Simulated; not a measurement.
# H9Ca3Ni3, PBE +U: a self-consistent calculation at fixed positions

Program: an electronic-structure code (development build), plane waves with its own PAW datasets. The cell is a slab in vacuum. It was generated, and needn't be a real material.

## Input

Lengths are in Å, energies in eV and positions fractional. Keys for the starting density, mixing and convergence are left out.

```yaml
crystal:
  lattice:
    - [3.543888, 0.0, 0.0]
    - [-0.012941, -8.018263, 0.0]
    - [0.0, 0.0, 12.821327]
  atoms:
    - { symbol: H, position: [0.991451, 0.193446, 0.093734] }
    - { symbol: H, position: [0.012877, 0.7939, 0.21862] }
    - { symbol: H, position: [0.000785, 0.386827, 0.355858] }
    - { symbol: H, position: [0.500159, 0.698944, 0.093018] }
    - { symbol: H, position: [0.513105, 0.302293, 0.224828] }
    - { symbol: H, position: [0.506256, 0.882061, 0.351758] }
    - { symbol: H, position: [0.998474, 0.908043, 0.031655] }
    - { symbol: H, position: [0.000896, 0.500599, 0.161538] }
    - { symbol: H, position: [0.99507, 0.084729, 0.286341] }
    - { symbol: Ca, position: [0.501647, 0.406744, 0.034093] }
    - { symbol: Ca, position: [0.52668, 0.003754, 0.156962] }
    - { symbol: Ca, position: [0.495323, 0.591035, 0.288169] }
    - { symbol: Ni, position: [0.982786, 0.702121, 0.091529] }
    - { symbol: Ni, position: [0.986955, 0.302096, 0.223324] }
    - { symbol: Ni, position: [0.996416, 0.891963, 0.349535] }
kpoints:
  mp_grid: { grid: [5, 3, 1], shift: [0.5, 0.0, 0.0] }
magnetization:
  spin_polarized: false
scf:
  occupations: { method: fermi_dirac, width: 0.148 }
  lower_state_search: "off"
hamiltonian:
  pseudopotentials: { kind: paw }
  xc: pbe
  hubbard:
    projectors: all-electron-ortho-atomic
    sites: [{ species: Ni, l: d, u: 4.3, j: 0.7 }]
basis:
  ecutwfc: 420
```

## Result

- Free energy: -23109.7801 eV per cell, -1540.6520 eV per atom (its zero depends on the PAW datasets)
- Energy extrapolated to zero smearing: -23109.5951 eV per cell
- Valence electrons: 93
- k-points at the start of the run: 8
- Spin: not polarised

Electrons near each atom are the smooth valence density's integral over a sphere (radii in Å: H 0.66, Ca 1.40, Ni 1.38). The spheres may overlap, only waves up to 11 Å⁻¹ are summed, and the values aren't ionic charges.

| Atom | Electrons |
|---|---|
| H 1 | 0.62 |
| H 2 | 0.64 |
| H 3 | 0.59 |
| H 4 | 0.65 |
| H 5 | 0.66 |
| H 6 | 0.65 |
| H 7 | 0.61 |
| H 8 | 0.65 |
| H 9 | 0.63 |
| Ca 10 | 8.41 |
| Ca 11 | 8.45 |
| Ca 12 | 8.44 |
| Ni 13 | 17.69 |
| Ni 14 | 17.76 |
| Ni 15 | 17.51 |

Eigenvalues of the Hubbard occupation matrices (for one spin):

- Ni 13 3d: 0.78 0.85 0.96 0.96 0.97
- Ni 14 3d: 0.76 0.83 0.96 0.97 0.97
- Ni 15 3d: 0.78 0.86 0.96 0.97 0.97

Long-wave Fourier components of the smooth valence density, as its integral over the cell times exp(-iG·r), in electrons:

| h k l | d, Å | Re | Im |
|---|---|---|---|
| 0 0 1 | 12.821 | 21.7 | -67.3 |
| 0 1 0 | 8.018 | -2.44 | 10.9 |
| 0 1 1 | 6.798 | -8.70 | -1.51 |
| 0 1 -1 | 6.798 | -17.6 | 1.06 |
| 0 0 2 | 6.411 | -19.4 | -13.8 |
| 0 1 2 | 5.007 | -7.64 | 22.6 |
| 0 1 -2 | 5.007 | 0.41 | -0.54 |
| 0 0 3 | 4.274 | 9.15 | -7.40 |
| 0 2 0 | 4.009 | -10.1 | 16.9 |
| 0 2 1 | 3.826 | 3.30 | 0.15 |
| 0 2 -1 | 3.826 | -22.0 | -15.7 |
| 0 1 3 | 3.772 | 26.2 | 8.25 |
| 0 1 -3 | 3.772 | -23.5 | 18.4 |
| 1 0 0 | 3.544 | 27.5 | 4.21 |

This state isn't known to be the ground state.
